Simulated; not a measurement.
# Au5Ba2LaS6, r2SCAN: a self-consistent calculation at fixed positions

Program: an electronic-structure code (development build), plane waves with its own PAW datasets. The cell is a known structure type with other elements put in, at an estimated volume. It was generated, and needn't be a real material.

## Input

Lengths are in Å, energies in eV and positions fractional. Keys for the starting density, mixing and convergence are left out.

```yaml
crystal:
  lattice:
    - [0.0, 4.235885, 0.0]
    - [6.965823, -2.117943, 0.0]
    - [0.941761, 0.0, -11.191702]
  atoms:
    - { symbol: Au, position: [0.01946, 0.03892, 0.7454] }
    - { symbol: Au, position: [0.98054, 0.96108, 0.2546] }
    - { symbol: Au, position: [0.0, 0.0, 0.0] }
    - { symbol: Ba, position: [0.25106, 0.50212, 0.29239] }
    - { symbol: Ba, position: [0.74894, 0.49788, 0.70761] }
    - { symbol: La, position: [0.5, 0.0, 0.5] }
    - { symbol: S, position: [0.157, 0.314, 0.8984] }
    - { symbol: S, position: [0.843, 0.686, 0.1016] }
    - { symbol: S, position: [0.1336, 0.2672, 0.5515] }
    - { symbol: S, position: [0.8664, 0.7328, 0.4485] }
    - { symbol: Au, position: [0.3505, 0.701, 0.96514] }
    - { symbol: Au, position: [0.6495, 0.299, 0.03486] }
    - { symbol: S, position: [0.4136, 0.8272, 0.7437] }
    - { symbol: S, position: [0.5864, 0.1728, 0.2563] }
kpoints:
  mp_grid: { grid: [5, 3, 2], shift: [0.0, 0.0, 0.0] }
magnetization:
  spin_polarized: false
scf:
  occupations: { method: methfessel_paxton, width: 0.0118 }
  lower_state_search: "off"
hamiltonian:
  pseudopotentials: { kind: paw }
  xc: r2scan
basis:
  ecutwfc: 500
```

## Result

- Free energy: -89461.0653 eV per cell, -6390.0761 eV per atom (its zero depends on the PAW datasets)
- Energy extrapolated to zero smearing: -89461.0653 eV per cell
- Valence electrons: 162
- k-points at the start of the run: 16
- Spin: not polarised

Electrons near each atom are the smooth valence density's integral over a sphere (radii in Å: Au 1.40, Ba 1.40, La 1.40, S 1.32). The spheres may overlap, only waves up to 11 Å⁻¹ are summed, and the values aren't ionic charges.

| Atom | Electrons |
|---|---|
| Au 1 | 17.84 |
| Au 2 | 17.84 |
| Au 3 | 17.94 |
| Ba 4 | 7.35 |
| Ba 5 | 7.35 |
| La 6 | 8.16 |
| S 7 | 5.40 |
| S 8 | 5.40 |
| S 9 | 5.39 |
| S 10 | 5.39 |
| Au 11 | 17.77 |
| Au 12 | 17.77 |
| S 13 | 5.38 |
| S 14 | 5.38 |

Long-wave Fourier components of the smooth valence density, as its integral over the cell times exp(-iG·r), in electrons:

| h k l | d, Å | Re | Im |
|---|---|---|---|
| 0 0 1 | 11.192 | 36.0 | 0.00 |
| 0 1 0 | 6.941 | 33.0 | 0.00 |
| 0 1 1 | 6.134 | 0.43 | 0.00 |
| 0 1 -1 | 5.689 | -1.68 | 0.00 |
| 0 0 2 | 5.596 | 10.1 | 0.00 |
| 0 1 2 | 4.547 | -21.4 | 0.00 |
| 0 1 -2 | 4.188 | -1.99 | 0.00 |
| 1 0 0 | 4.051 | 22.8 | 0.00 |
| 1 -1 0 | 4.051 | 22.8 | 0.00 |
| 1 0 1 | 3.840 | 9.36 | 0.00 |
| 1 -1 -1 | 3.840 | 9.36 | 0.00 |
| 1 0 -1 | 3.780 | -6.75 | 0.00 |
| 1 -1 1 | 3.780 | -6.75 | 0.00 |
| 0 0 3 | 3.731 | 33.7 | 0.00 |

This state isn't known to be the ground state.
